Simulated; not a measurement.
# FeO2, r2SCAN: a self-consistent calculation at fixed positions

Program: an electronic-structure code (development build), plane waves with its own PAW datasets. The system is an isolated atom, molecule or cluster in a periodic box.

## Input

Lengths are in Å, energies in eV and positions fractional. Keys for the starting density, mixing and convergence are left out.

```yaml
crystal:
  lattice:
    - [13.159039, 0.0, 0.0]
    - [0.0, 13.159039, 0.0]
    - [0.0, 0.0, 13.159039]
  atoms:
    - { symbol: Fe, position: [0.5, 0.5, 0.5], spin: 4 }
    - { symbol: O, position: [0.602854677, 0.593740268, 0.56323949] }
    - { symbol: O, position: [0.397145323, 0.593740268, 0.43676051] }
kpoints:
  mp_grid: { grid: [1, 1, 1], shift: [0.0, 0.0, 0.0] }
magnetization:
  spin_polarized: true
scf:
  occupations: { method: cold, width: 0.0139 }
hamiltonian:
  pseudopotentials: { kind: paw }
  xc: r2scan
basis:
  ecutwfc: 500
```

## Result

- Free energy: -5614.1601 eV per cell, -1871.3867 eV per atom (its zero depends on the PAW datasets)
- Energy extrapolated to zero smearing: -5614.1601 eV per cell
- Valence electrons: 28
- k-points at the start of the run: 1
- Spin: collinear
- Total spin moment of the cell: about 6.0 μB

Electrons near each atom are the smooth valence density's integral over a sphere (radii in Å: Fe 1.40, O 0.95). The spheres may overlap, only waves up to 11 Å⁻¹ are summed, and the values aren't ionic charges. The spin moments are the program's own, from other spheres that don't overlap.

| Atom | Electrons | Spin moment, μB |
|---|---|---|
| Fe 1 | 14.98 | 3.30 |
| O 2 | 5.30 | 0.95 |
| O 3 | 5.30 | 0.95 |

Long-wave Fourier components of the smooth valence density, as its integral over the cell times exp(-iG·r), in electrons:

| h k l | d, Å | Re | Im |
|---|---|---|---|
| 0 0 1 | 13.159 | -26.5 | 0.00 |
| 0 1 0 | 13.159 | -25.4 | 7.05 |
| 1 0 0 | 13.159 | -24.9 | 0.00 |
| 0 1 1 | 9.305 | 24.1 | -6.36 |
| 0 1 -1 | 9.305 | 24.1 | -6.36 |
| 1 0 1 | 9.305 | 20.8 | 0.00 |
| 1 0 -1 | 9.305 | 26.5 | 0.00 |
| 1 1 0 | 9.305 | 22.8 | -5.52 |
| 1 -1 0 | 9.305 | 22.8 | 5.52 |
| 1 1 1 | 7.597 | -19.4 | 3.43 |
| 1 1 -1 | 7.597 | -24.1 | 6.53 |
| 1 -1 1 | 7.597 | -19.4 | -3.43 |
| 1 -1 -1 | 7.597 | -24.1 | -6.53 |
| 0 0 2 | 6.580 | 22.4 | 0.00 |

This state isn't known to be the ground state.
